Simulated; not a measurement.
# TbS2Rb, PBE: a self-consistent calculation at fixed positions

Program: an electronic-structure code (development build), plane waves with its own PAW datasets. The cell matches entry 4030797 of the Crystallography Open Database, at 1.015 times its volume per atom.

## Input

Lengths are in Å, energies in eV and positions fractional. Keys for the starting density, mixing and convergence are left out.

```yaml
crystal:
  lattice:
    - [2.050395, 3.551384, 0.0]
    - [-2.050395, 3.551384, 0.0]
    - [-2.050395, 1.183791, 7.663522]
  atoms:
    - { symbol: Tb, position: [0.5, 0.0, 0.5] }
    - { symbol: S, position: [0.2315, 0.537, 0.6945] }
    - { symbol: S, position: [0.7685, 0.463, 0.3055] }
    - { symbol: Rb, position: [0.0, 0.0, 0.0] }
kpoints:
  mp_grid: { grid: [5, 5, 3], shift: [0.0, 0.0, 0.0] }
magnetization:
  spin_polarized: false
scf:
  occupations: { method: fermi_dirac }
  lower_state_search: "off"
hamiltonian:
  pseudopotentials: { kind: paw }
  xc: pbe
basis:
  ecutwfc: 420
```

## Result

- Free energy: -15017.0742 eV per cell, -3754.2686 eV per atom (its zero depends on the PAW datasets)
- Energy extrapolated to zero smearing: -15016.6684 eV per cell
- Valence electrons: 40
- k-points at the start of the run: 24
- Spin: not polarised

Electrons near each atom are the smooth valence density's integral over a sphere (radii in Å: Tb 1.40, S 1.32, Rb 1.40). The spheres may overlap, only waves up to 11 Å⁻¹ are summed, and the values aren't ionic charges.

| Atom | Electrons |
|---|---|
| Tb 1 | 16.79 |
| S 2 | 5.34 |
| S 3 | 5.34 |
| Rb 4 | 7.48 |

Long-wave Fourier components of the smooth valence density, as its integral over the cell times exp(-iG·r), in electrons:

| h k l | d, Å | Re | Im |
|---|---|---|---|
| 0 0 1 | 7.663 | -13.2 | 0.00 |
| 0 0 2 | 3.832 | 13.1 | 0.00 |
| 0 1 1 | 3.510 | -7.08 | 0.00 |
| 1 0 0 | 3.510 | -7.08 | 0.00 |
| 1 1 0 | 3.510 | -7.08 | 0.00 |
| 0 1 0 | 3.393 | 11.1 | 0.00 |
| 1 0 -1 | 3.393 | 11.1 | 0.00 |
| 1 1 1 | 3.393 | 11.1 | 0.00 |
| 1 1 -1 | 3.021 | 20.8 | 0.00 |
| 0 1 2 | 3.021 | 20.8 | 0.00 |
| 1 0 1 | 3.021 | 20.8 | 0.00 |
| 0 1 -1 | 2.811 | -4.63 | 0.00 |
| 1 0 -2 | 2.811 | -4.63 | 0.00 |
| 1 1 2 | 2.811 | -4.63 | 0.00 |

This state isn't known to be the ground state.
